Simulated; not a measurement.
# Cu4Si2Zr3, r2SCAN: a self-consistent calculation at fixed positions

Program: an electronic-structure code (development build), plane waves with its own PAW datasets. The cell matches entry 1539121 of the Crystallography Open Database, at 0.993 times its volume per atom.

## Input

Lengths are in Å, energies in eV and positions fractional. Keys for the starting density, mixing and convergence are left out.

```yaml
crystal:
  lattice:
    - [3.178868, 5.505958, 0.0]
    - [-3.178868, 5.505958, 0.0]
    - [0.0, 0.0, 3.971091]
  atoms:
    - { symbol: Cu, position: [0.0, 0.0, 0.5] }
    - { symbol: Cu, position: [0.249, 0.751, 0.0] }
    - { symbol: Cu, position: [0.751, 0.0, 0.0] }
    - { symbol: Cu, position: [0.0, 0.249, 0.0] }
    - { symbol: Si, position: [0.3333, 0.3334, 0.0] }
    - { symbol: Si, position: [0.6667, 0.6666, 0.0] }
    - { symbol: Zr, position: [0.58, 0.42, 0.5] }
    - { symbol: Zr, position: [0.42, 0.0, 0.5] }
    - { symbol: Zr, position: [0.0, 0.58, 0.5] }
kpoints:
  mp_grid: { grid: [3, 3, 5], shift: [0.0, 0.0, 0.0] }
magnetization:
  spin_polarized: false
scf:
  occupations: { method: fermi_dirac }
  lower_state_search: "off"
hamiltonian:
  pseudopotentials: { kind: paw }
  xc: r2scan
basis:
  ecutwfc: 500
```

## Result

- Free energy: -40393.2357 eV per cell, -4488.1373 eV per atom (its zero depends on the PAW datasets)
- Energy extrapolated to zero smearing: -40393.1835 eV per cell
- Valence electrons: 120
- k-points at the start of the run: 12
- Spin: not polarised

Electrons near each atom are the smooth valence density's integral over a sphere (radii in Å: Cu 1.40, Si 1.40, Zr 1.40). The spheres may overlap, only waves up to 11 Å⁻¹ are summed, and the values aren't ionic charges.

| Atom | Electrons |
|---|---|
| Cu 1 | 18.83 |
| Cu 2 | 18.78 |
| Cu 3 | 18.77 |
| Cu 4 | 18.78 |
| Si 5 | 3.73 |
| Si 6 | 3.73 |
| Zr 7 | 10.06 |
| Zr 8 | 10.06 |
| Zr 9 | 10.06 |

Long-wave Fourier components of the smooth valence density, as its integral over the cell times exp(-iG·r), in electrons:

| h k l | d, Å | Re | Im |
|---|---|---|---|
| 0 1 0 | 5.506 | 25.2 | 0.00 |
| 1 0 0 | 5.506 | 25.2 | 0.00 |
| 1 1 0 | 5.506 | 25.2 | 0.00 |
| 0 0 1 | 3.971 | 13.0 | 0.00 |
| 0 1 1 | 3.221 | 3.65 | 0.00 |
| 0 1 -1 | 3.221 | 3.65 | 0.00 |
| 1 0 1 | 3.221 | 3.65 | 0.00 |
| 1 0 -1 | 3.221 | 3.65 | 0.00 |
| 1 1 1 | 3.221 | 3.65 | 0.00 |
| 1 1 -1 | 3.221 | 3.65 | 0.00 |
| 1 2 0 | 3.179 | -4.84 | 18.5 |
| 1 -1 0 | 3.179 | -4.84 | 18.5 |
| 2 1 0 | 3.179 | -4.84 | -18.5 |
| 0 2 0 | 2.753 | 10.0 | 0.00 |

This state isn't known to be the ground state.
